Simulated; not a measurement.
# CuSe, a composed functional: a self-consistent calculation at fixed positions

Program: an electronic-structure code (development build), plane waves with its own PAW datasets. The cell is a known structure type with other elements put in, at an estimated volume. It was generated, and needn't be a real material.

## Input

Lengths are in Å, energies in eV and positions fractional. Keys for the starting density, mixing and convergence are left out.

```yaml
crystal:
  lattice:
    - [0.0, 2.712527, 2.712527]
    - [2.712527, 0.0, 2.712527]
    - [2.712527, 2.712527, 0.0]
  atoms:
    - { symbol: Cu, position: [0.0, 0.0, 0.0] }
    - { symbol: Se, position: [0.5, 0.5, 0.5] }
kpoints:
  mp_grid: { grid: [6, 6, 6], shift: [0.0, 0.0, 0.0] }
magnetization:
  spin_polarized: false
scf:
  occupations: { method: methfessel_paxton, width: 0.144 }
  lower_state_search: "off"
hamiltonian:
  pseudopotentials: { kind: paw }
  xc: { exchange: r2scan, correlation: pbe }
basis:
  ecutwfc: 500
```

## Result

- Free energy: -12108.1394 eV per cell, -6054.0697 eV per atom (its zero depends on the PAW datasets)
- Energy extrapolated to zero smearing: -12108.1383 eV per cell
- Valence electrons: 35
- k-points at the start of the run: 16
- Spin: not polarised

Electrons near each atom are the smooth valence density's integral over a sphere (radii in Å: Cu 1.40, Se 1.40). The spheres may overlap, only waves up to 11 Å⁻¹ are summed, and the values aren't ionic charges.

| Atom | Electrons |
|---|---|
| Cu 1 | 18.16 |
| Se 2 | 14.99 |

Long-wave Fourier components of the smooth valence density, as the integral over the cell of the density times exp(-iG·r), in electrons:

| h k l | d, Å | Re | Im |
|---|---|---|---|
| 0 0 1 | 3.132 | 3.63 | 0.00 |
| 0 1 0 | 3.132 | 3.63 | 0.00 |
| 1 0 0 | 3.132 | 3.63 | 0.00 |
| 1 1 1 | 3.132 | 3.63 | 0.00 |
| 0 1 1 | 2.712 | 23.9 | 0.00 |
| 1 0 1 | 2.712 | 23.9 | 0.00 |
| 1 1 0 | 2.712 | 23.9 | 0.00 |
| 0 1 -1 | 1.918 | 18.5 | 0.00 |
| 1 0 -1 | 1.918 | 18.5 | 0.00 |
| 1 1 2 | 1.918 | 18.5 | 0.00 |
| 1 2 1 | 1.918 | 18.5 | 0.00 |
| 1 -1 0 | 1.918 | 18.5 | 0.00 |
| 2 1 1 | 1.918 | 18.5 | 0.00 |
| 0 1 2 | 1.636 | 3.36 | 0.00 |

This state isn't known to be the ground state.
